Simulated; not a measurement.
# Hg2F6TlNa, r2SCAN: a self-consistent calculation at fixed positions

Program: an electronic-structure code (development build), plane waves with its own PAW datasets. The cell is a known structure type with other elements put in, at an estimated volume. It was generated, and needn't be a real material.

## Input

Lengths are in Å, energies in eV and positions fractional. Keys for the starting density, mixing and convergence are left out.

```yaml
crystal:
  lattice:
    - [0.0, 4.197135, 4.197135]
    - [4.197135, 0.0, 4.197135]
    - [4.197135, 4.197135, 0.0]
  atoms:
    - { symbol: Hg, position: [0.25, 0.25, 0.25] }
    - { symbol: Hg, position: [0.75, 0.75, 0.75] }
    - { symbol: F, position: [0.762, 0.238, 0.238] }
    - { symbol: F, position: [0.238, 0.762, 0.238] }
    - { symbol: F, position: [0.238, 0.762, 0.762] }
    - { symbol: F, position: [0.762, 0.238, 0.762] }
    - { symbol: F, position: [0.238, 0.238, 0.762] }
    - { symbol: F, position: [0.762, 0.762, 0.238] }
    - { symbol: Tl, position: [0.0, 0.0, 0.0] }
    - { symbol: Na, position: [0.5, 0.5, 0.5] }
kpoints:
  mp_grid: { grid: [4, 4, 4], shift: [0.0, 0.0, 0.0] }
magnetization:
  spin_polarized: false
scf:
  occupations: { method: fermi_dirac }
  lower_state_search: "off"
hamiltonian:
  pseudopotentials: { kind: paw }
  xc: r2scan
basis:
  ecutwfc: 500
```

## Result

- Free energy: -45459.5845 eV per cell, -4545.9584 eV per atom (its zero depends on the PAW datasets)
- Energy extrapolated to zero smearing: -45459.5114 eV per cell
- Valence electrons: 104
- k-points at the start of the run: 8
- Spin: not polarised

Electrons near each atom are the smooth valence density's integral over a sphere (radii in Å: Hg 1.40, F 0.96, Tl 1.40, Na 1.40). The spheres may overlap, only waves up to 11 Å⁻¹ are summed, and the values aren't ionic charges.

| Atom | Electrons |
|---|---|
| Hg 1 | 18.25 |
| Hg 2 | 18.25 |
| F 3 | 6.75 |
| F 4 | 6.75 |
| F 5 | 6.75 |
| F 6 | 6.75 |
| F 7 | 6.75 |
| F 8 | 6.75 |
| Tl 9 | 12.04 |
| Na 10 | 8.61 |

Long-wave Fourier components of the smooth valence density, as its integral over the cell times exp(-iG·r), in electrons:

| h k l | d, Å | Re | Im |
|---|---|---|---|
| 0 0 1 | 4.846 | 4.85 | 0.00 |
| 0 1 0 | 4.846 | 4.85 | 0.00 |
| 1 0 0 | 4.846 | 4.85 | 0.00 |
| 1 1 1 | 4.846 | 4.85 | 0.00 |
| 0 1 1 | 4.197 | -1.63 | 0.00 |
| 1 0 1 | 4.197 | -1.63 | 0.00 |
| 1 1 0 | 4.197 | -1.63 | 0.00 |
| 0 1 -1 | 2.968 | 27.6 | 0.00 |
| 1 0 -1 | 2.968 | 27.6 | 0.00 |
| 1 1 2 | 2.968 | 27.6 | 0.00 |
| 1 2 1 | 2.968 | 27.6 | 0.00 |
| 1 -1 0 | 2.968 | 27.6 | 0.00 |
| 2 1 1 | 2.968 | 27.6 | 0.00 |
| 0 1 2 | 2.531 | -1.16 | 0.00 |

This state isn't known to be the ground state.
